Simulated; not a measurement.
# O2Rb2Te6, r2SCAN: a self-consistent calculation at fixed positions

Program: an electronic-structure code (development build), plane waves with its own PAW datasets. The cell is a known structure type with other elements put in, at an estimated volume. It was generated, and needn't be a real material.

## Input

Lengths are in Å, energies in eV and positions fractional. Keys for the starting density, mixing and convergence are left out.

```yaml
crystal:
  lattice:
    - [0.0, 4.083307, 0.0]
    - [8.919246, -2.041653, 0.0]
    - [3.952822, 0.0, -9.017621]
  atoms:
    - { symbol: O, position: [0.731, 0.462, 0.579] }
    - { symbol: O, position: [0.269, 0.538, 0.421] }
    - { symbol: Rb, position: [0.196, 0.392, 0.6849] }
    - { symbol: Rb, position: [0.804, 0.608, 0.3151] }
    - { symbol: Te, position: [0.33, 0.66, 0.7505] }
    - { symbol: Te, position: [0.67, 0.34, 0.2495] }
    - { symbol: Te, position: [0.6169, 0.2338, 0.9341] }
    - { symbol: Te, position: [0.3831, 0.7662, 0.0659] }
    - { symbol: Te, position: [0.0479, 0.0958, 0.6497] }
    - { symbol: Te, position: [0.9521, 0.9042, 0.3503] }
kpoints:
  mp_grid: { grid: [5, 3, 2], shift: [0.0, 0.5, 0.5] }
magnetization:
  spin_polarized: false
scf:
  occupations: { method: fermi_dirac }
  lower_state_search: "off"
hamiltonian:
  pseudopotentials: { kind: paw }
  xc: r2scan
basis:
  ecutwfc: 500
```

## Result

- Free energy: -49644.3658 eV per cell, -4964.4366 eV per atom (its zero depends on the PAW datasets)
- Energy extrapolated to zero smearing: -49644.1130 eV per cell
- Valence electrons: 126
- k-points at the start of the run: 15
- Spin: not polarised

Electrons near each atom are the smooth valence density's integral over a sphere (radii in Å: O 0.95, Rb 1.40, Te 1.40). The spheres may overlap, only waves up to 11 Å⁻¹ are summed, and the values aren't ionic charges.

| Atom | Electrons |
|---|---|
| O 1 | 5.44 |
| O 2 | 5.44 |
| Rb 3 | 7.86 |
| Rb 4 | 7.86 |
| Te 5 | 13.83 |
| Te 6 | 13.83 |
| Te 7 | 13.84 |
| Te 8 | 13.84 |
| Te 9 | 13.83 |
| Te 10 | 13.83 |

Long-wave Fourier components of the smooth valence density, as its integral over the cell times exp(-iG·r), in electrons:

| h k l | d, Å | Re | Im |
|---|---|---|---|
| 0 0 1 | 9.018 | -6.98 | 0.00 |
| 0 1 0 | 8.169 | -12.2 | 0.00 |
| 0 1 1 | 7.813 | 14.0 | 0.00 |
| 0 1 -1 | 5.118 | -5.89 | 0.00 |
| 0 1 2 | 4.858 | 6.66 | 0.00 |
| 0 0 2 | 4.509 | -17.8 | 0.00 |
| 0 2 1 | 4.453 | -7.24 | 0.00 |
| 0 2 0 | 4.084 | -12.6 | 0.00 |
| 1 0 0 | 3.962 | -3.55 | 0.00 |
| 1 -1 0 | 3.962 | -3.54 | 0.00 |
| 0 2 2 | 3.906 | -9.31 | 0.00 |
| 1 -1 -1 | 3.764 | -4.66 | 0.00 |
| 1 0 1 | 3.764 | -4.66 | 0.00 |
| 1 0 -1 | 3.503 | -48.0 | 0.00 |

This state isn't known to be the ground state.
